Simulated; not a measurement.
# Li2In2, HSE06 with spin-orbit coupling: a self-consistent calculation at fixed positions

Program: an electronic-structure code (development build), plane waves with its own PAW datasets. The cell is a crystal's, with a point defect. It was generated, and needn't be a real material.

## Input

Lengths are in Å, energies in eV and positions fractional. Keys for the starting density, mixing and convergence are left out.

```yaml
crystal:
  lattice:
    - [4.834432, -0.053086, 0.023143]
    - [-2.46319, 4.179704, 0.071994]
    - [-2.408591, 1.510783, 5.115617]
  atoms:
    - { symbol: Li, position: [0.410934, 0.532286, 0.186591] }
    - { symbol: Li, position: [0.611344, 0.427396, 0.792497] }
    - { symbol: In, position: [0.779474, 0.160063, 0.351146] }
    - { symbol: In, position: [0.179037, 0.774894, 0.588125] }
kpoints:
  mp_grid: { grid: [3, 3, 2], shift: [0, 0, 0] }
magnetization:
  noncollinear: true
  spin_orbit: true
scf:
  occupations: { method: fermi_dirac }
hamiltonian:
  pseudopotentials: { kind: paw_fr }
  xc: hse06
basis:
  ecutwfc: 420
```

## Result

The hybrid ran on the mesh above. Its free energy and density were then corrected to a 5×5×4 mesh, by adding the change that a PBE run showed between the two meshes.

- Free energy: -11609.5339 eV per cell, -2902.3835 eV per atom (its zero depends on the PAW datasets)
- Valence electrons: 32
- k-points at the start of the run: 10
- Spin: spinor wavefunctions, with every site's spin moment under 0.01 μB

Electrons near each atom are the smooth valence density's integral over a sphere (radii in Å: Li 1.40, In 1.40). The spheres may overlap, only waves up to 11 Å⁻¹ are summed, and the values aren't ionic charges.

| Atom | Electrons |
|---|---|
| Li 1 | 2.53 |
| Li 2 | 2.53 |
| In 3 | 11.43 |
| In 4 | 11.42 |

Long-wave Fourier components of the smooth valence density, as its integral over the cell times exp(-iG·r), in electrons:

| h k l | d, Å | Re | Im |
|---|---|---|---|
| 0 0 1 | 5.096 | -13.6 | -2.83 |
| 1 -1 -1 | 4.078 | 0.36 | -0.10 |
| 1 0 0 | 4.022 | 2.37 | 1.01 |
| 0 1 0 | 3.965 | 2.46 | 0.82 |
| 0 1 1 | 3.710 | -14.7 | -6.12 |
| 1 -1 0 | 3.675 | -11.4 | 0.55 |
| 1 0 -1 | 3.595 | -13.9 | 0.74 |
| 1 -1 -2 | 2.848 | 4.11 | -2.50 |
| 1 0 1 | 2.848 | 2.86 | 1.92 |
| 0 1 -1 | 2.757 | 3.18 | -0.08 |
| 0 0 2 | 2.548 | -1.63 | 0.03 |
| 0 1 2 | 2.510 | 13.2 | 7.54 |
| 1 -1 1 | 2.462 | 15.3 | 1.02 |
| 1 0 -2 | 2.426 | 14.6 | -3.59 |

This state isn't known to be the ground state.
